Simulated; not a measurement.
# Ge8Ti8Gd7, a composed functional: a self-consistent calculation at fixed positions

Program: an electronic-structure code (development build), plane waves with its own PAW datasets. The cell is a crystal's, with a point defect. It was generated, and needn't be a real material.

## Input

Lengths are in Å, energies in eV and positions fractional. Keys for the starting density, mixing and convergence are left out.

```yaml
crystal:
  lattice:
    - [4.101319, 8.276172, -0.15207]
    - [8.178384, 0.012127, -0.021604]
    - [2.068161, 2.204824, -8.053804]
  atoms:
    - { symbol: Ge, position: [0.062131, 0.02771, 0.763911] }
    - { symbol: Ge, position: [0.06814, 0.55497, 0.740389] }
    - { symbol: Ge, position: [0.57393, 0.296749, 0.736127] }
    - { symbol: Ge, position: [0.600393, 0.741592, 0.752812] }
    - { symbol: Ge, position: [0.441943, 0.202062, 0.286183] }
    - { symbol: Ge, position: [0.412632, 0.723354, 0.273411] }
    - { symbol: Ge, position: [0.955012, 0.462926, 0.247518] }
    - { symbol: Ge, position: [0.955703, 0.96485, 0.272767] }
    - { symbol: Ti, position: [0.268093, 0.387918, 0.976306] }
    - { symbol: Ti, position: [0.254243, 0.853479, 0.012264] }
    - { symbol: Ti, position: [0.743325, 0.101131, 0.001559] }
    - { symbol: Ti, position: [0.743702, 0.633734, 0.986193] }
    - { symbol: Ti, position: [0.016008, 0.2526, 0.001703] }
    - { symbol: Ti, position: [0.995942, 0.770467, 0.995919] }
    - { symbol: Ti, position: [0.500648, 0.970773, 0.988792] }
    - { symbol: Ti, position: [0.496429, 0.492582, 0.015708] }
    - { symbol: Gd, position: [0.176117, 0.087814, 0.357355] }
    - { symbol: Gd, position: [0.164107, 0.590845, 0.341575] }
    - { symbol: Gd, position: [0.674209, 0.343795, 0.344939] }
    - { symbol: Gd, position: [0.337853, 0.162967, 0.64017] }
    - { symbol: Gd, position: [0.350233, 0.672391, 0.647353] }
    - { symbol: Gd, position: [0.837905, 0.407334, 0.617556] }
    - { symbol: Gd, position: [0.852913, 0.921519, 0.621539] }
kpoints:
  mp_grid: { grid: [3, 3, 3], shift: [0.5, 0.5, 0.5] }
magnetization:
  spin_polarized: false
scf:
  occupations: { method: gaussian, width: 0.1034 }
  lower_state_search: "off"
hamiltonian:
  pseudopotentials: { kind: paw }
  xc: { exchange: { pbe: 0.51, rpw86: 0.49 }, correlation: pbe }
basis:
  ecutwfc: 420
```

## Result

- Free energy: -120064.0003 eV per cell, -5220.1739 eV per atom (its zero depends on the PAW datasets)
- Energy extrapolated to zero smearing: -120063.8132 eV per cell
- Valence electrons: 334
- k-points at the start of the run: 14
- Spin: not polarised

Electrons near each atom are the smooth valence density's integral over a sphere (radii in Å: Ge 1.40, Ti 1.40, Gd 1.40). The spheres may overlap, only waves up to 11 Å⁻¹ are summed, and the values aren't ionic charges.

| Atom | Electrons |
|---|---|
| Ge 1 | 13.09 |
| Ge 2 | 13.00 |
| Ge 3 | 13.10 |
| Ge 4 | 13.10 |
| Ge 5 | 12.97 |
| Ge 6 | 13.06 |
| Ge 7 | 13.03 |
| Ge 8 | 13.05 |
| Ti 9 | 10.69 |
| Ti 10 | 10.79 |
| Ti 11 | 10.66 |
| Ti 12 | 10.78 |
| Ti 13 | 10.62 |
| Ti 14 | 10.79 |
| Ti 15 | 10.74 |
| Ti 16 | 10.74 |
| Gd 17 | 15.89 |
| Gd 18 | 15.92 |
| Gd 19 | 15.88 |
| Gd 20 | 15.83 |
| Gd 21 | 15.87 |
| Gd 22 | 15.88 |
| Gd 23 | 15.87 |

Long-wave Fourier components of the smooth valence density, as its integral over the cell times exp(-iG·r), in electrons:

| h k l | d, Å | Re | Im |
|---|---|---|---|
| 0 0 1 | 8.009 | 8.40 | 9.92 |
| 1 0 0 | 7.940 | 9.48 | -16.4 |
| 0 1 0 | 7.284 | -8.56 | -6.21 |
| 1 1 0 | 6.899 | 22.5 | -0.73 |
| 1 0 1 | 6.647 | -20.6 | -2.35 |
| 1 1 1 | 6.423 | -10.3 | -8.71 |
| 0 1 1 | 5.689 | -8.56 | 17.2 |
| 0 1 -1 | 5.131 | 14.2 | 11.2 |
| 1 0 -1 | 4.983 | 9.33 | 12.5 |
| 1 -1 0 | 4.545 | -2.42 | -13.9 |
| 1 1 -1 | 4.520 | -7.43 | 11.4 |
| 2 1 1 | 4.503 | 6.55 | -5.25 |
| 2 1 0 | 4.268 | -4.11 | 14.2 |
| 1 1 2 | 4.129 | -9.58 | 5.64 |

This state isn't known to be the ground state.
